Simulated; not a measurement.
# V2Y2O8, r2SCAN: a self-consistent calculation at fixed positions

Program: an electronic-structure code (development build), plane waves with its own PAW datasets. The cell matches entry 1527821 of the Crystallography Open Database, at 1.028 times its volume per atom.

## Input

Lengths are in Å, energies in eV and positions fractional. Keys for the starting density, mixing and convergence are left out.

```yaml
crystal:
  lattice:
    - [-3.58275172, 3.58275172, 3.163923]
    - [3.58275172, -3.58275172, 3.163923]
    - [3.58275172, 3.58275172, -3.163923]
  atoms:
    - { symbol: V, position: [0.5, 0.5, 0.0] }
    - { symbol: V, position: [0.25, 0.75, 0.5] }
    - { symbol: "Y", position: [0.0, 0.0, 0.0] }
    - { symbol: "Y", position: [0.75, 0.25, 0.5] }
    - { symbol: O, position: [0.54, 0.35, 0.19] }
    - { symbol: O, position: [0.1, 0.41, 0.31] }
    - { symbol: O, position: [0.16, 0.35, 0.81] }
    - { symbol: O, position: [0.1, 0.79, 0.69] }
    - { symbol: O, position: [0.21, 0.9, 0.31] }
    - { symbol: O, position: [0.65, 0.46, 0.81] }
    - { symbol: O, position: [0.59, 0.9, 0.69] }
    - { symbol: O, position: [0.65, 0.84, 0.19] }
kpoints:
  mp_grid: { grid: [4, 4, 4], shift: [0.5, 0.5, 0.5] }
magnetization:
  spin_polarized: false
scf:
  occupations: { method: fermi_dirac }
  lower_state_search: "off"
hamiltonian:
  pseudopotentials: { kind: paw }
  xc: r2scan
basis:
  ecutwfc: 500
```

## Result

- Free energy: -18119.8980 eV per cell, -1509.9915 eV per atom (its zero depends on the PAW datasets)
- Energy extrapolated to zero smearing: -18119.8980 eV per cell
- Valence electrons: 96
- k-points at the start of the run: 11
- Spin: not polarised

Electrons near each atom are the smooth valence density's integral over a sphere (radii in Å: V 1.40, Y 1.40, O 0.95). The spheres may overlap, only waves up to 11 Å⁻¹ are summed, and the values aren't ionic charges.

| Atom | Electrons |
|---|---|
| V 1 | 15.61 |
| V 2 | 15.61 |
| Y 3 | 8.74 |
| Y 4 | 8.74 |
| O 5 | 5.81 |
| O 6 | 5.81 |
| O 7 | 5.81 |
| O 8 | 5.81 |
| O 9 | 5.81 |
| O 10 | 5.81 |
| O 11 | 5.81 |
| O 12 | 5.81 |

Long-wave Fourier components of the smooth valence density, as its integral over the cell times exp(-iG·r), in electrons:

| h k l | d, Å | Re | Im |
|---|---|---|---|
| 1 0 -1 | 4.743 | -5.96 | 5.96 |
| 0 1 0 | 4.743 | -5.96 | 5.96 |
| 0 1 -1 | 4.743 | -5.96 | -5.96 |
| 1 0 0 | 4.743 | -5.96 | -5.96 |
| 1 -1 1 | 3.583 | 35.8 | 0.00 |
| 1 -1 -1 | 3.583 | 35.8 | 0.00 |
| 0 1 1 | 2.859 | -8.86 | -8.86 |
| 0 1 -2 | 2.859 | -8.86 | 8.86 |
| 1 0 1 | 2.859 | -8.86 | 8.86 |
| 1 0 -2 | 2.859 | -8.86 | -8.86 |
| 1 -2 0 | 2.859 | -8.86 | 8.86 |
| 1 -2 1 | 2.859 | -8.86 | -8.86 |
| 2 -1 0 | 2.859 | -8.86 | 8.86 |
| 2 -1 -1 | 2.859 | -8.86 | -8.86 |

This state isn't known to be the ground state.
